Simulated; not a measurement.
# H2Rh, PBE with spin-orbit coupling: a self-consistent calculation at fixed positions

Program: an electronic-structure code (development build), plane waves with its own PAW datasets. The cell is a known structure type with other elements put in, at an estimated volume. It was generated, and needn't be a real material.

## Input

Lengths are in Å, energies in eV and positions fractional. Keys for the starting density, mixing and convergence are left out.

```yaml
crystal:
  lattice:
    - [0.0, 2.63128334, 2.63128334]
    - [2.63128334, 0.0, 2.63128334]
    - [2.63128334, 2.63128334, 0.0]
  atoms:
    - { symbol: H, position: [0.25, 0.25, 0.25] }
    - { symbol: H, position: [0.75, 0.75, 0.75] }
    - { symbol: Rh, position: [0.0, 0.0, 0.0], spin: 1, spin_axis: [0.70711, 0.70711, 0.0] }
kpoints:
  mp_grid: { grid: [6, 6, 6], shift: [0.0, 0.0, 0.0] }
magnetization:
  noncollinear: true
  spin_orbit: true
scf:
  occupations: { method: fermi_dirac }
hamiltonian:
  pseudopotentials: { kind: paw_fr }
  xc: pbe
basis:
  ecutwfc: 420
```

## Result

- Free energy: -6433.9332 eV per cell, -2144.6444 eV per atom (its zero depends on the PAW datasets)
- Energy extrapolated to zero smearing: -6433.8868 eV per cell
- Valence electrons: 19
- k-points at the start of the run: 46
- Spin: spinor wavefunctions
- Total spin moment of the cell: about (0.1, 0.1, 0.0) μB

Electrons near each atom are the smooth valence density's integral over a sphere (radii in Å: H 0.66, Rh 1.40). The spheres may overlap, only waves up to 11 Å⁻¹ are summed, and the values aren't ionic charges. The spin moments are the program's own, under a smooth weight round each atom that overlaps its neighbours', so an atom can show some of a neighbour's spin and they needn't add up to the total.

| Atom | Electrons | Spin moment (x, y, z), μB |
|---|---|---|
| H 1 | 0.51 | 0.01, 0.01, 0.00 |
| H 2 | 0.51 | 0.01, 0.01, 0.00 |
| Rh 3 | 15.64 | 0.09, 0.09, 0.00 |

Long-wave Fourier components of the smooth valence density, as the integral over the cell of the density times exp(-iG·r), in electrons:

| h k l | d, Å | Re | Im |
|---|---|---|---|
| 0 1 0 | 3.038 | 10.7 | 0.00 |
| 1 0 0 | 3.038 | 10.7 | 0.00 |
| 1 1 1 | 3.038 | 10.7 | 0.00 |
| 0 0 1 | 3.038 | 10.7 | 0.00 |
| 0 1 1 | 2.631 | 8.40 | 0.00 |
| 1 0 1 | 2.631 | 8.40 | 0.00 |
| 1 1 0 | 2.631 | 8.40 | 0.00 |
| 1 -1 0 | 1.861 | 6.62 | 0.00 |
| 1 2 1 | 1.861 | 6.62 | 0.00 |
| 2 1 1 | 1.861 | 6.62 | 0.00 |
| 0 1 -1 | 1.861 | 6.62 | 0.00 |
| 1 0 -1 | 1.861 | 6.62 | 0.00 |
| 1 1 2 | 1.861 | 6.62 | 0.00 |
| 0 2 1 | 1.587 | 4.41 | 0.00 |

This state isn't known to be the ground state.
